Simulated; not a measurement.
# K2RuCl6, a composed functional: a self-consistent calculation at fixed positions

Program: an electronic-structure code (development build), plane waves with its own PAW datasets. The cell is a known structure type with other elements put in, at an estimated volume. It was generated, and needn't be a real material.

## Input

Lengths are in Å, energies in eV and positions fractional. Keys for the starting density, mixing and convergence are left out.

```yaml
crystal:
  lattice:
    - [0.0, 4.806592, 4.806592]
    - [4.806592, 0.0, 4.806592]
    - [4.806592, 4.806592, 0.0]
  atoms:
    - { symbol: K, position: [0.25, 0.25, 0.25] }
    - { symbol: K, position: [0.75, 0.75, 0.75] }
    - { symbol: Ru, position: [0.0, 0.0, 0.0] }
    - { symbol: Cl, position: [0.757, 0.243, 0.243] }
    - { symbol: Cl, position: [0.243, 0.757, 0.243] }
    - { symbol: Cl, position: [0.243, 0.757, 0.757] }
    - { symbol: Cl, position: [0.757, 0.243, 0.757] }
    - { symbol: Cl, position: [0.243, 0.243, 0.757] }
    - { symbol: Cl, position: [0.757, 0.757, 0.243] }
kpoints:
  mp_grid: { grid: [3, 3, 3], shift: [0.0, 0.0, 0.0] }
magnetization:
  spin_polarized: false
scf:
  occupations: { method: fermi_dirac }
  lower_state_search: "off"
hamiltonian:
  pseudopotentials: { kind: paw }
  xc: { exchange: r2scan, correlation: pbe }
basis:
  ecutwfc: 500
```

## Result

- Free energy: -15490.0341 eV per cell, -1721.1149 eV per atom (its zero depends on the PAW datasets)
- Energy extrapolated to zero smearing: -15489.8944 eV per cell
- Valence electrons: 76
- k-points at the start of the run: 4
- Spin: not polarised

Electrons near each atom are the smooth valence density's integral over a sphere (radii in Å: K 1.40, Ru 1.40, Cl 1.28). The spheres may overlap, only waves up to 11 Å⁻¹ are summed, and the values aren't ionic charges.

| Atom | Electrons |
|---|---|
| K 1 | 7.80 |
| K 2 | 7.80 |
| Ru 3 | 15.14 |
| Cl 4 | 6.26 |
| Cl 5 | 6.26 |
| Cl 6 | 6.26 |
| Cl 7 | 6.26 |
| Cl 8 | 6.26 |
| Cl 9 | 6.26 |

Long-wave Fourier components of the smooth valence density, as its integral over the cell times exp(-iG·r), in electrons:

| h k l | d, Å | Re | Im |
|---|---|---|---|
| 0 0 1 | 5.550 | 14.9 | 0.00 |
| 0 1 0 | 5.550 | 14.9 | 0.00 |
| 1 0 0 | 5.550 | 14.9 | 0.00 |
| 1 1 1 | 5.550 | 14.9 | 0.00 |
| 0 1 1 | 4.807 | 9.86 | 0.00 |
| 1 0 1 | 4.807 | 9.86 | 0.00 |
| 1 1 0 | 4.807 | 9.86 | 0.00 |
| 0 1 -1 | 3.399 | 13.4 | 0.00 |
| 1 0 -1 | 3.399 | 13.4 | 0.00 |
| 1 1 2 | 3.399 | 13.4 | 0.00 |
| 1 2 1 | 3.399 | 13.4 | 0.00 |
| 1 -1 0 | 3.399 | 13.4 | 0.00 |
| 2 1 1 | 3.399 | 13.4 | 0.00 |
| 0 1 2 | 2.898 | 8.92 | 0.00 |

This state isn't known to be the ground state.
